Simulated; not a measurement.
# Sn4Pd4Gd4, a composed functional: a self-consistent calculation at fixed positions

Program: an electronic-structure code (development build), plane waves with its own PAW datasets. The cell is strained, with displaced atoms. It was generated, and needn't be a real material.

## Input

Lengths are in Å, energies in eV and positions fractional. Keys for the starting density, mixing and convergence are left out.

```yaml
crystal:
  lattice:
    - [7.285846, -0.003032, -0.038113]
    - [-0.001926, 4.636341, 0.032808]
    - [-0.041638, 0.056424, 7.978013]
  atoms:
    - { symbol: Sn, position: [0.268978, 0.3452, 0.416084] }
    - { symbol: Sn, position: [0.20725, 0.771909, 0.889795] }
    - { symbol: Sn, position: [0.747387, 0.221077, 0.077269] }
    - { symbol: Sn, position: [0.693255, 0.770953, 0.593805] }
    - { symbol: Pd, position: [0.235951, 0.291499, 0.03574] }
    - { symbol: Pd, position: [0.282227, 0.718534, 0.563827] }
    - { symbol: Pd, position: [0.696585, 0.229042, 0.396416] }
    - { symbol: Pd, position: [0.820902, 0.734639, 0.904399] }
    - { symbol: Gd, position: [0.006745, 0.304327, 0.726818] }
    - { symbol: Gd, position: [0.481908, 0.742165, 0.186992] }
    - { symbol: Gd, position: [0.50419, 0.270622, 0.814248] }
    - { symbol: Gd, position: [0.024656, 0.785465, 0.283011] }
kpoints:
  mp_grid: { grid: [3, 4, 3], shift: [0.0, 0.0, 0.5] }
magnetization:
  spin_polarized: false
scf:
  occupations: { method: fermi_dirac }
  lower_state_search: "off"
hamiltonian:
  pseudopotentials: { kind: paw }
  xc: { exchange: slater, correlation: lyp }
basis:
  ecutwfc: 420
```

## Result

- Free energy: -86596.3626 eV per cell, -7216.3635 eV per atom (its zero depends on the PAW datasets)
- Energy extrapolated to zero smearing: -86594.6589 eV per cell
- Valence electrons: 200
- k-points at the start of the run: 19
- Spin: not polarised

Electrons near each atom are the smooth valence density's integral over a sphere (radii in Å: Sn 1.40, Pd 1.40, Gd 1.40). The spheres may overlap, only waves up to 11 Å⁻¹ are summed, and the values aren't ionic charges.

| Atom | Electrons |
|---|---|
| Sn 1 | 12.84 |
| Sn 2 | 12.60 |
| Sn 3 | 12.51 |
| Sn 4 | 12.35 |
| Pd 5 | 17.44 |
| Pd 6 | 17.73 |
| Pd 7 | 17.27 |
| Pd 8 | 17.37 |
| Gd 9 | 15.91 |
| Gd 10 | 15.88 |
| Gd 11 | 15.98 |
| Gd 12 | 15.83 |

Long-wave Fourier components of the smooth valence density, as its integral over the cell times exp(-iG·r), in electrons:

| h k l | d, Å | Re | Im |
|---|---|---|---|
| 0 0 1 | 7.977 | 7.91 | 5.16 |
| 1 0 0 | 7.285 | -3.06 | -6.94 |
| 1 0 -1 | 5.408 | 3.26 | -4.76 |
| 1 0 1 | 5.352 | 4.62 | 7.63 |
| 0 1 0 | 4.636 | -11.6 | 2.65 |
| 0 1 1 | 4.033 | 4.68 | -13.0 |
| 0 0 2 | 3.989 | 5.36 | 13.2 |
| 0 1 -1 | 3.984 | -0.51 | 0.18 |
| 1 -1 0 | 3.913 | -5.25 | 6.65 |
| 1 1 0 | 3.910 | 5.98 | 20.9 |
| 2 0 0 | 3.643 | -30.4 | -6.87 |
| 1 -1 -1 | 3.537 | 11.3 | -15.4 |
| 1 1 1 | 3.520 | -8.07 | -15.1 |
| 1 0 -2 | 3.514 | -1.19 | -16.0 |

This state isn't known to be the ground state.
